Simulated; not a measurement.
# Mn2Ge2Ce2, PBE0: a self-consistent calculation at fixed positions

Program: an electronic-structure code (development build), plane waves with its own PAW datasets. The cell is a known structure type with other elements put in, at an estimated volume. It was generated, and needn't be a real material.

## Input

Lengths are in Å, energies in eV and positions fractional. Keys for the starting density, mixing and convergence are left out.

```yaml
crystal:
  lattice:
    - [4.24027586, 0.0, 0.0]
    - [0.0, 4.24027586, 0.0]
    - [0.0, 0.0, 6.98069292]
  atoms:
    - { symbol: Mn, position: [0.0, 0.0, 0.0], spin: 4.5 }
    - { symbol: Mn, position: [0.5, 0.5, 0.0], spin: -4.5 }
    - { symbol: Ge, position: [0.0, 0.5, 0.83] }
    - { symbol: Ge, position: [0.5, 0.0, 0.17] }
    - { symbol: Ce, position: [0.0, 0.5, 0.33], spin: 1.0 }
    - { symbol: Ce, position: [0.5, 0.0, 0.67], spin: -1.0 }
kpoints:
  mp_grid: { grid: [4, 4, 3], shift: [0, 0, 0] }
magnetization:
  spin_polarized: true
scf:
  occupations: { method: fermi_dirac }
hamiltonian:
  pseudopotentials: { kind: paw }
  xc: pbe0
basis:
  ecutwfc: 420
```

## Result

- Free energy: -29546.5565 eV per cell, -4924.4261 eV per atom (its zero depends on the PAW datasets)
- Energy extrapolated to zero smearing: -29546.5530 eV per cell
- Valence electrons: 82
- k-points at the start of the run: 18
- Spin: collinear
- Total spin moment of the cell: about 0.0 μB

Electrons near each atom are the smooth valence density's integral over a sphere (radii in Å: Mn 1.40, Ge 1.40, Ce 1.40). The spheres may overlap, only waves up to 11 Å⁻¹ are summed, and the values aren't ionic charges. The spin moments are the program's own, from other spheres that don't overlap.

| Atom | Electrons | Spin moment, μB |
|---|---|---|
| Mn 1 | 14.62 | 3.73 |
| Mn 2 | 14.62 | -3.73 |
| Ge 3 | 13.44 | 0.01 |
| Ge 4 | 13.44 | -0.01 |
| Ce 5 | 9.33 | 1.00 |
| Ce 6 | 9.33 | -1.00 |

Long-wave Fourier components of the smooth valence density, as its integral over the cell times exp(-iG·r), in electrons:

| h k l | d, Å | Re | Im |
|---|---|---|---|
| 0 0 1 | 6.981 | 30.8 | 0.00 |
| 0 1 1 | 3.624 | 0.00 | -8.33 |
| 0 1 -1 | 3.624 | 0.00 | 8.33 |
| 1 0 1 | 3.624 | 0.00 | 8.35 |
| 1 0 -1 | 3.624 | 0.00 | -8.35 |
| 0 0 2 | 3.490 | 4.92 | 0.00 |
| 1 1 0 | 2.998 | -7.80 | 0.00 |
| 1 -1 0 | 2.998 | -7.80 | 0.00 |
| 1 1 1 | 2.755 | 14.4 | 0.00 |
| 1 1 -1 | 2.755 | 14.4 | 0.00 |
| 1 -1 1 | 2.755 | 14.4 | 0.00 |
| 1 -1 -1 | 2.755 | 14.4 | 0.00 |
| 0 1 2 | 2.695 | 0.00 | -21.6 |
| 0 1 -2 | 2.695 | 0.00 | 21.6 |

This state isn't known to be the ground state. A hybrid can settle in a wrong state on a partly filled d or f shell, so these values are doubtful.
